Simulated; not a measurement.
# Sr2Se2O6, PBE: a self-consistent calculation at fixed positions

Program: an electronic-structure code (development build), plane waves with its own PAW datasets. The cell is strained, with displaced atoms. It was generated, and needn't be a real material.

## Input

Lengths are in Å, energies in eV and positions fractional. Keys for the starting density, mixing and convergence are left out.

```yaml
crystal:
  lattice:
    - [6.550177, -0.026547, -0.005621]
    - [-0.022122, 5.336149, -0.032178]
    - [-1.333212, -0.019594, 4.173698]
  atoms:
    - { symbol: Sr, position: [0.703247, 0.238406, 0.340162] }
    - { symbol: Sr, position: [0.298166, 0.748477, 0.657671] }
    - { symbol: Se, position: [0.15408, 0.252519, 0.058073] }
    - { symbol: Se, position: [0.845569, 0.759797, 0.941368] }
    - { symbol: O, position: [0.109465, 0.242884, 0.675298] }
    - { symbol: O, position: [0.894983, 0.751817, 0.329548] }
    - { symbol: O, position: [0.326139, 0.488777, 0.165738] }
    - { symbol: O, position: [0.66859, 0.977356, 0.818688] }
    - { symbol: O, position: [0.666673, 0.518717, 0.827493] }
    - { symbol: O, position: [0.330248, 0.018512, 0.18143] }
kpoints:
  mp_grid: { grid: [3, 4, 4], shift: [0.0, 0.0, 0.5] }
magnetization:
  spin_polarized: false
scf:
  occupations: { method: fermi_dirac }
  lower_state_search: "off"
hamiltonian:
  pseudopotentials: { kind: paw }
  xc: pbe
basis:
  ecutwfc: 420
```

## Result

- Free energy: -21434.3719 eV per cell, -2143.4372 eV per atom (its zero depends on the PAW datasets)
- Energy extrapolated to zero smearing: -21434.3719 eV per cell
- Valence electrons: 88
- k-points at the start of the run: 24
- Spin: not polarised

Electrons near each atom are the smooth valence density's integral over a sphere (radii in Å: Sr 1.40, Se 1.40, O 0.95). The spheres may overlap, only waves up to 11 Å⁻¹ are summed, and the values aren't ionic charges.

| Atom | Electrons |
|---|---|
| Sr 1 | 8.02 |
| Sr 2 | 8.04 |
| Se 3 | 17.51 |
| Se 4 | 17.49 |
| O 5 | 5.87 |
| O 6 | 5.84 |
| O 7 | 5.84 |
| O 8 | 5.89 |
| O 9 | 5.79 |
| O 10 | 5.81 |

Long-wave Fourier components of the smooth valence density, as the integral over the cell of the density times exp(-iG·r), in electrons:

| h k l | d, Å | Re | Im |
|---|---|---|---|
| 1 0 0 | 6.238 | 9.27 | -0.24 |
| 0 1 0 | 5.336 | 1.35 | 0.42 |
| 0 0 1 | 4.172 | 21.1 | 0.18 |
| 1 0 -1 | 4.093 | 14.7 | 0.11 |
| 1 -1 0 | 4.078 | 17.4 | 1.44 |
| 1 1 0 | 4.032 | -16.5 | 1.02 |
| 0 1 -1 | 3.306 | 9.80 | -0.09 |
| 0 1 1 | 3.268 | -10.7 | -0.09 |
| 1 1 -1 | 3.254 | -25.3 | 0.35 |
| 1 -1 -1 | 3.241 | 26.2 | -0.14 |
| 2 0 0 | 3.119 | -23.5 | -0.27 |
| 1 0 1 | 3.063 | -2.38 | -0.45 |
| 2 0 -1 | 2.970 | -17.8 | -0.30 |
| 2 -1 0 | 2.706 | 29.5 | 0.47 |

This state isn't known to be the ground state.
